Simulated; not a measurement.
# Ag2F6Cs2, a composed functional: a self-consistent calculation at fixed positions

Program: an electronic-structure code (development build), plane waves with its own PAW datasets. The cell is a known structure type with other elements put in, at an estimated volume. It was generated, and needn't be a real material.

## Input

Lengths are in Å, energies in eV and positions fractional. Keys for the starting density, mixing and convergence are left out.

```yaml
crystal:
  lattice:
    - [-3.192507, 3.192507, 4.253316]
    - [3.192507, -3.192507, 4.253316]
    - [3.192507, 3.192507, -4.253316]
  atoms:
    - { symbol: Ag, position: [0.5, 0.0, 0.5] }
    - { symbol: Ag, position: [0.0, 0.5, 0.5] }
    - { symbol: F, position: [0.75, 0.25, 0.5] }
    - { symbol: F, position: [0.25, 0.75, 0.5] }
    - { symbol: Cs, position: [0.25, 0.25, 0.0] }
    - { symbol: Cs, position: [0.75, 0.75, 0.0] }
    - { symbol: F, position: [0.73, 0.23, 0.96] }
    - { symbol: F, position: [0.23, 0.27, 0.5] }
    - { symbol: F, position: [0.27, 0.77, 0.04] }
    - { symbol: F, position: [0.77, 0.73, 0.5] }
kpoints:
  mp_grid: { grid: [2, 2, 3], shift: [0, 0, 0] }
magnetization:
  spin_polarized: false
scf:
  occupations: { method: fermi_dirac }
hamiltonian:
  pseudopotentials: { kind: paw }
  xc: { preset: r2scan0, exx: 0.248 }
basis:
  ecutwfc: 500
```

## Result

The hybrid ran on the mesh above. Its free energy and density were then corrected to a 4×4×4 mesh, by adding the change that an r2SCAN run showed between the two meshes.

- Free energy: -31437.0174 eV per cell, -3143.7017 eV per atom (its zero depends on the PAW datasets)
- Valence electrons: 98
- k-points at the start of the run: 6
- Spin: not polarised

Electrons near each atom are the smooth valence density's integral over a sphere (radii in Å: Ag 1.40, F 0.96, Cs 1.40). The spheres may overlap, only waves up to 11 Å⁻¹ are summed, and the values aren't ionic charges.

| Atom | Electrons |
|---|---|
| Ag 1 | 18.00 |
| Ag 2 | 18.01 |
| F 3 | 6.72 |
| F 4 | 6.72 |
| Cs 5 | 6.70 |
| Cs 6 | 6.70 |
| F 7 | 6.72 |
| F 8 | 6.72 |
| F 9 | 6.72 |
| F 10 | 6.72 |

Long-wave Fourier components of the smooth valence density, as its integral over the cell times exp(-iG·r), in electrons:

| h k l | d, Å | Re | Im |
|---|---|---|---|
| 0 0 1 | 4.515 | -33.4 | 0.00 |
| 1 -1 0 | 4.515 | -33.4 | 0.00 |
| 1 1 -1 | 4.253 | 32.8 | 0.00 |
| 1 -1 1 | 3.192 | 22.1 | 0.00 |
| 1 -1 -1 | 3.192 | 22.1 | 0.00 |
| 0 2 -1 | 3.096 | -21.1 | 0.00 |
| 1 1 0 | 3.096 | -21.1 | 0.00 |
| 1 1 -2 | 3.096 | -21.1 | 0.00 |
| 2 0 -1 | 3.096 | -21.1 | 0.00 |
| 0 1 1 | 2.707 | 5.07 | 0.00 |
| 0 1 -2 | 2.707 | -5.07 | 0.00 |
| 1 0 1 | 2.707 | -5.07 | 0.00 |
| 1 0 -2 | 2.707 | 5.07 | 0.00 |
| 1 -2 0 | 2.707 | -5.05 | 0.00 |

This state isn't known to be the ground state.
